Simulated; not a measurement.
# YCl6LiCs2, r2SCAN: a self-consistent calculation at fixed positions

Program: an electronic-structure code (development build), plane waves with its own PAW datasets. The cell is strained, with displaced atoms. It was generated, and needn't be a real material.

## Input

Lengths are in Å, energies in eV and positions fractional. Keys for the starting density, mixing and convergence are left out.

```yaml
crystal:
  lattice:
    - [0.091344, 5.253872, 5.172039]
    - [5.408497, 0.137187, 5.126196]
    - [5.676243, 5.475775, -0.130559]
  atoms:
    - { symbol: "Y", position: [0.977187, 0.981707, 0.010432] }
    - { symbol: Cl, position: [0.724261, 0.190628, 0.26855] }
    - { symbol: Cl, position: [0.22849, 0.733405, 0.244058] }
    - { symbol: Cl, position: [0.216229, 0.782579, 0.760373] }
    - { symbol: Cl, position: [0.719184, 0.258637, 0.727648] }
    - { symbol: Cl, position: [0.231703, 0.291285, 0.699898] }
    - { symbol: Cl, position: [0.712324, 0.780665, 0.248406] }
    - { symbol: Li, position: [0.479831, 0.527665, 0.511222] }
    - { symbol: Cs, position: [0.248108, 0.251719, 0.237693] }
    - { symbol: Cs, position: [0.764262, 0.720692, 0.750373] }
kpoints:
  mp_grid: { grid: [3, 3, 3], shift: [0.5, 0.5, 0.0] }
magnetization:
  spin_polarized: false
scf:
  occupations: { method: gaussian, width: 0.0552 }
  lower_state_search: "off"
hamiltonian:
  pseudopotentials: { kind: paw }
  xc: r2scan
basis:
  ecutwfc: 500
```

## Result

- Free energy: -21961.5150 eV per cell, -2196.1515 eV per atom (its zero depends on the PAW datasets)
- Energy extrapolated to zero smearing: -21961.5150 eV per cell
- Valence electrons: 74
- k-points at the start of the run: 14
- Spin: not polarised

Electrons near each atom are the smooth valence density's integral over a sphere (radii in Å: Y 1.40, Cl 1.28, Li 1.40, Cs 1.40). The spheres may overlap, only waves up to 11 Å⁻¹ are summed, and the values aren't ionic charges.

| Atom | Electrons |
|---|---|
| Y 1 | 8.86 |
| Cl 2 | 6.26 |
| Cl 3 | 6.26 |
| Cl 4 | 6.29 |
| Cl 5 | 6.24 |
| Cl 6 | 6.23 |
| Cl 7 | 6.31 |
| Li 8 | 2.50 |
| Cs 9 | 6.68 |
| Cs 10 | 6.68 |

Long-wave Fourier components of the smooth valence density, as its integral over the cell times exp(-iG·r), in electrons:

| h k l | d, Å | Re | Im |
|---|---|---|---|
| 0 0 1 | 6.390 | 4.05 | -0.63 |
| 1 1 1 | 6.185 | 9.71 | 2.46 |
| 1 0 0 | 6.053 | 6.00 | 0.78 |
| 0 1 0 | 5.987 | 6.93 | 1.48 |
| 0 1 1 | 5.485 | 10.1 | -1.01 |
| 1 0 1 | 5.287 | 9.37 | 2.73 |
| 1 1 0 | 5.212 | 8.50 | 7.09 |
| 1 1 2 | 3.939 | 8.37 | -0.21 |
| 1 0 -1 | 3.841 | 8.24 | -0.88 |
| 0 1 -1 | 3.739 | 7.88 | 7.02 |
| 1 2 1 | 3.719 | 8.34 | 4.55 |
| 1 -1 0 | 3.687 | 7.32 | 1.08 |
| 2 1 1 | 3.685 | 7.73 | -0.78 |
| 0 1 2 | 3.380 | -0.21 | 0.48 |

This state isn't known to be the ground state.
